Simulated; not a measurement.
# EuSi2C2, PBE: a self-consistent calculation at fixed positions

Program: an electronic-structure code (development build), plane waves with its own PAW datasets. The cell is a known structure type with other elements put in, then strained and with its atoms displaced. It was generated, and needn't be a real material.

## Input

Lengths are in Å, energies in eV and positions fractional. Keys for the starting density, mixing and convergence are left out.

```yaml
crystal:
  lattice:
    - [2.010654, 3.457789, 0.076147]
    - [-1.977304, 3.438535, 0.075904]
    - [0.000423, 0.152414, 6.96555]
  atoms:
    - { symbol: Eu, position: [0.011657, 0.997279, 0.988632] }
    - { symbol: Si, position: [0.332115, 0.339146, 0.279201] }
    - { symbol: Si, position: [0.665248, 0.68099, 0.743638] }
    - { symbol: C, position: [0.317906, 0.344502, 0.642971] }
    - { symbol: C, position: [0.679121, 0.684501, 0.369748] }
kpoints:
  mp_grid: { grid: [5, 5, 3], shift: [0.0, 0.0, 0.5] }
magnetization:
  spin_polarized: false
scf:
  occupations: { method: fermi_dirac }
  lower_state_search: "off"
hamiltonian:
  pseudopotentials: { kind: paw }
  xc: pbe
basis:
  ecutwfc: 420
```

## Result

- Free energy: -10526.9694 eV per cell, -2105.3939 eV per atom (its zero depends on the PAW datasets)
- Energy extrapolated to zero smearing: -10526.5532 eV per cell
- Valence electrons: 33
- k-points at the start of the run: 38
- Spin: not polarised

Electrons near each atom are the smooth valence density's integral over a sphere (radii in Å: Eu 1.40, Si 1.40, C 1.06). The spheres may overlap, only waves up to 11 Å⁻¹ are summed, and the values aren't ionic charges.

| Atom | Electrons |
|---|---|
| Eu 1 | 14.79 |
| Si 2 | 2.99 |
| Si 3 | 3.09 |
| C 4 | 3.21 |
| C 5 | 3.21 |

Long-wave Fourier components of the smooth valence density, as its integral over the cell times exp(-iG·r), in electrons:

| h k l | d, Å | Re | Im |
|---|---|---|---|
| 0 0 1 | 6.960 | 9.42 | 1.32 |
| 0 0 2 | 3.480 | 7.26 | 2.05 |
| 1 0 0 | 3.466 | 7.02 | -0.81 |
| 1 1 0 | 3.446 | 6.17 | -0.29 |
| 0 1 0 | 3.437 | 6.81 | 0.53 |
| 1 1 1 | 3.143 | 10.9 | 0.02 |
| 1 0 1 | 3.130 | 12.6 | -0.03 |
| 0 1 1 | 3.109 | 12.5 | 0.56 |
| 1 0 -1 | 3.076 | 9.66 | -1.35 |
| 0 1 -1 | 3.055 | 9.98 | -0.42 |
| 1 1 -1 | 3.035 | 12.4 | -1.47 |
| 1 1 2 | 2.504 | 11.6 | 0.12 |
| 1 0 2 | 2.483 | 5.55 | 0.68 |
| 0 1 2 | 2.473 | 5.58 | 1.61 |

This state isn't known to be the ground state.
